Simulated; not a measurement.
# TaF3, r2SCAN: a self-consistent calculation at fixed positions

Program: an electronic-structure code (development build), plane waves with its own PAW datasets. The cell matches entry 2311073 of the Crystallography Open Database, at 0.983 times its volume per atom.

## Input

Lengths are in Å, energies in eV and positions fractional. Keys for the starting density, mixing and convergence are left out.

```yaml
crystal:
  lattice:
    - [3.878721, 0.0, 0.0]
    - [0.0, 3.878721, 0.0]
    - [0.0, 0.0, 3.878721]
  atoms:
    - { symbol: Ta, position: [0.0, 0.0, 0.0] }
    - { symbol: F, position: [0.5, 0.0, 0.0] }
    - { symbol: F, position: [0.0, 0.5, 0.0] }
    - { symbol: F, position: [0.0, 0.0, 0.5] }
kpoints:
  mp_grid: { grid: [5, 5, 5], shift: [0.5, 0.5, 0.5] }
magnetization:
  spin_polarized: false
scf:
  occupations: { method: gaussian, width: 0.1693 }
  lower_state_search: "off"
hamiltonian:
  pseudopotentials: { kind: paw }
  xc: r2scan
basis:
  ecutwfc: 500
```

## Result

- Free energy: -12374.4373 eV per cell, -3093.6093 eV per atom (its zero depends on the PAW datasets)
- Energy extrapolated to zero smearing: -12374.3910 eV per cell
- Valence electrons: 34
- k-points at the start of the run: 10
- Spin: not polarised

Electrons near each atom are the smooth valence density's integral over a sphere (radii in Å: Ta 1.40, F 0.96). The spheres may overlap, only waves up to 11 Å⁻¹ are summed, and the values aren't ionic charges.

| Atom | Electrons |
|---|---|
| Ta 1 | 12.29 |
| F 2 | 6.88 |
| F 3 | 6.88 |
| F 4 | 6.88 |

Long-wave Fourier components of the smooth valence density, as its integral over the cell times exp(-iG·r), in electrons:

| h k l | d, Å | Re | Im |
|---|---|---|---|
| 0 0 1 | 3.879 | 14.4 | 0.00 |
| 0 1 0 | 3.879 | 14.4 | 0.00 |
| 1 0 0 | 3.879 | 14.4 | 0.00 |
| 0 1 1 | 2.743 | 0.75 | 0.00 |
| 0 1 -1 | 2.743 | 0.75 | 0.00 |
| 1 0 1 | 2.743 | 0.75 | 0.00 |
| 1 0 -1 | 2.743 | 0.75 | 0.00 |
| 1 1 0 | 2.743 | 0.75 | 0.00 |
| 1 -1 0 | 2.743 | 0.75 | 0.00 |
| 1 1 1 | 2.239 | -8.97 | 0.00 |
| 1 1 -1 | 2.239 | -8.97 | 0.00 |
| 1 -1 1 | 2.239 | -8.97 | 0.00 |
| 1 -1 -1 | 2.239 | -8.97 | 0.00 |
| 0 0 2 | 1.939 | 15.0 | 0.00 |

This state isn't known to be the ground state.
